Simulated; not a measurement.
# IrFe2Na3O6, PBE +U: a self-consistent calculation at fixed positions

Program: an electronic-structure code (development build), plane waves with its own PAW datasets. The cell is a known structure type with other elements put in, at an estimated volume. It was generated, and needn't be a real material.

## Input

Lengths are in Å, energies in eV and positions fractional. Keys for the starting density, mixing and convergence are left out.

```yaml
crystal:
  lattice:
    - [2.683324, 4.635521, 0.0]
    - [2.683324, -4.635521, 0.0]
    - [1.83951, 0.0, -5.067763]
  atoms:
    - { symbol: Ir, position: [0.0, 0.0, 0.0], spin: 1.0 }
    - { symbol: Fe, position: [0.66744, 0.33256, 0.0], spin: -4.0 }
    - { symbol: Fe, position: [0.33256, 0.66744, 0.0], spin: -4.0 }
    - { symbol: Na, position: [0.5, 0.5, 0.5] }
    - { symbol: Na, position: [0.8322, 0.1678, 0.5] }
    - { symbol: Na, position: [0.1678, 0.8322, 0.5] }
    - { symbol: O, position: [0.6362, 0.9292, 0.2153] }
    - { symbol: O, position: [0.0708, 0.3638, 0.7847] }
    - { symbol: O, position: [0.3638, 0.0708, 0.7847] }
    - { symbol: O, position: [0.9292, 0.6362, 0.2153] }
    - { symbol: O, position: [0.7788, 0.7788, 0.7946] }
    - { symbol: O, position: [0.2212, 0.2212, 0.2054] }
kpoints:
  mp_grid: { grid: [4, 4, 4], shift: [0.5, 0.5, 0.5] }
magnetization:
  spin_polarized: true
scf:
  occupations: { method: fermi_dirac, width: 0.0775 }
hamiltonian:
  pseudopotentials: { kind: paw }
  xc: pbe
  hubbard:
    sites: [{ species: Fe, l: d, u_eff: 3.16 }]
    projectors: all-electron-ortho-atomic
total_charge: -1
basis:
  ecutwfc: 420
```

## Result

- Free energy: -28744.5493 eV per cell, -2395.3791 eV per atom (its zero depends on the PAW datasets)
- Energy extrapolated to zero smearing: -28744.5065 eV per cell
- Valence electrons: 113
- k-points at the start of the run: 20
- Spin: collinear
- Total spin moment of the cell: about -7.0 μB

Electrons near each atom are the smooth valence density's integral over a sphere (radii in Å: Ir 1.40, Fe 1.40, Na 1.40, O 0.95). The spheres may overlap, only waves up to 11 Å⁻¹ are summed, and the values aren't ionic charges. The spin moments are the program's own, from other spheres that don't overlap.

| Atom | Electrons | Spin moment, μB |
|---|---|---|
| Ir 1 | 17.61 | 0.36 |
| Fe 2 | 15.42 | -3.40 |
| Fe 3 | 15.42 | -3.40 |
| Na 4 | 8.75 | 0.00 |
| Na 5 | 8.71 | 0.00 |
| Na 6 | 8.71 | 0.00 |
| O 7 | 5.80 | -0.04 |
| O 8 | 5.80 | -0.04 |
| O 9 | 5.80 | -0.04 |
| O 10 | 5.80 | -0.04 |
| O 11 | 5.82 | -0.04 |
| O 12 | 5.82 | -0.04 |

Long-wave Fourier components of the smooth valence density, as its integral over the cell times exp(-iG·r), in electrons:

| h k l | d, Å | Re | Im |
|---|---|---|---|
| 0 0 1 | 5.068 | 25.6 | 0.00 |
| 1 -1 0 | 4.636 | 4.26 | 0.00 |
| 0 1 0 | 4.431 | 4.14 | 0.00 |
| 1 0 0 | 4.431 | 4.14 | 0.00 |
| 0 1 1 | 3.979 | 2.76 | 0.00 |
| 1 0 1 | 3.979 | 2.76 | 0.00 |
| 1 -1 1 | 3.420 | 0.35 | 0.00 |
| 1 -1 -1 | 3.420 | 0.35 | 0.00 |
| 0 1 -1 | 2.929 | -2.41 | 0.00 |
| 1 0 -1 | 2.929 | -2.41 | 0.00 |
| 1 1 1 | 2.647 | 9.04 | 0.00 |
| 1 -2 0 | 2.635 | 9.26 | 0.00 |
| 2 -1 0 | 2.635 | 9.26 | 0.00 |
| 0 1 2 | 2.554 | -5.16 | 0.00 |

This state isn't known to be the ground state.
